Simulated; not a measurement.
# CsO2, a composed functional: a self-consistent calculation at fixed positions

Program: an electronic-structure code (development build), plane waves with its own PAW datasets. The cell is a known structure type with other elements put in, at an estimated volume. It was generated, and needn't be a real material.

## Input

Lengths are in Å, energies in eV and positions fractional. Keys for the starting density, mixing and convergence are left out.

```yaml
crystal:
  lattice:
    - [0.0, 3.208794, 3.208794]
    - [3.208794, 0.0, 3.208794]
    - [3.208794, 3.208794, 0.0]
  atoms:
    - { symbol: Cs, position: [0.0, 0.0, 0.0] }
    - { symbol: O, position: [0.25, 0.25, 0.25] }
    - { symbol: O, position: [0.75, 0.75, 0.75] }
kpoints:
  mp_grid: { grid: [5, 5, 5], shift: [0.0, 0.0, 0.0] }
magnetization:
  spin_polarized: false
scf:
  occupations: { method: fermi_dirac }
  lower_state_search: "off"
hamiltonian:
  pseudopotentials: { kind: paw }
  xc: { exchange: { b88: 0.47, slater: 0.53 }, correlation: lyp }
basis:
  ecutwfc: 420
```

## Result

- Free energy: -6664.5983 eV per cell, -2221.5328 eV per atom (its zero depends on the PAW datasets)
- Energy extrapolated to zero smearing: -6664.4505 eV per cell
- Valence electrons: 21
- k-points at the start of the run: 10
- Spin: not polarised

Electrons near each atom are the smooth valence density's integral over a sphere (radii in Å: Cs 1.40, O 0.95). The spheres may overlap, only waves up to 11 Å⁻¹ are summed, and the values aren't ionic charges.

| Atom | Electrons |
|---|---|
| Cs 1 | 6.60 |
| O 2 | 5.23 |
| O 3 | 5.23 |

Long-wave Fourier components of the smooth valence density, as its integral over the cell times exp(-iG·r), in electrons:

| h k l | d, Å | Re | Im |
|---|---|---|---|
| 0 0 1 | 3.705 | 4.22 | 0.00 |
| 0 1 0 | 3.705 | 4.22 | 0.00 |
| 1 0 0 | 3.705 | 4.22 | 0.00 |
| 1 1 1 | 3.705 | 4.22 | 0.00 |
| 0 1 1 | 3.209 | -5.73 | 0.00 |
| 1 0 1 | 3.209 | -5.73 | 0.00 |
| 1 1 0 | 3.209 | -5.73 | 0.00 |
| 0 1 -1 | 2.269 | 8.01 | 0.00 |
| 1 0 -1 | 2.269 | 8.01 | 0.00 |
| 1 1 2 | 2.269 | 8.01 | 0.00 |
| 1 -1 0 | 2.269 | 8.01 | 0.00 |
| 1 2 1 | 2.269 | 8.01 | 0.00 |
| 2 1 1 | 2.269 | 8.01 | 0.00 |
| 0 1 2 | 1.935 | 0.46 | 0.00 |

This state isn't known to be the ground state.
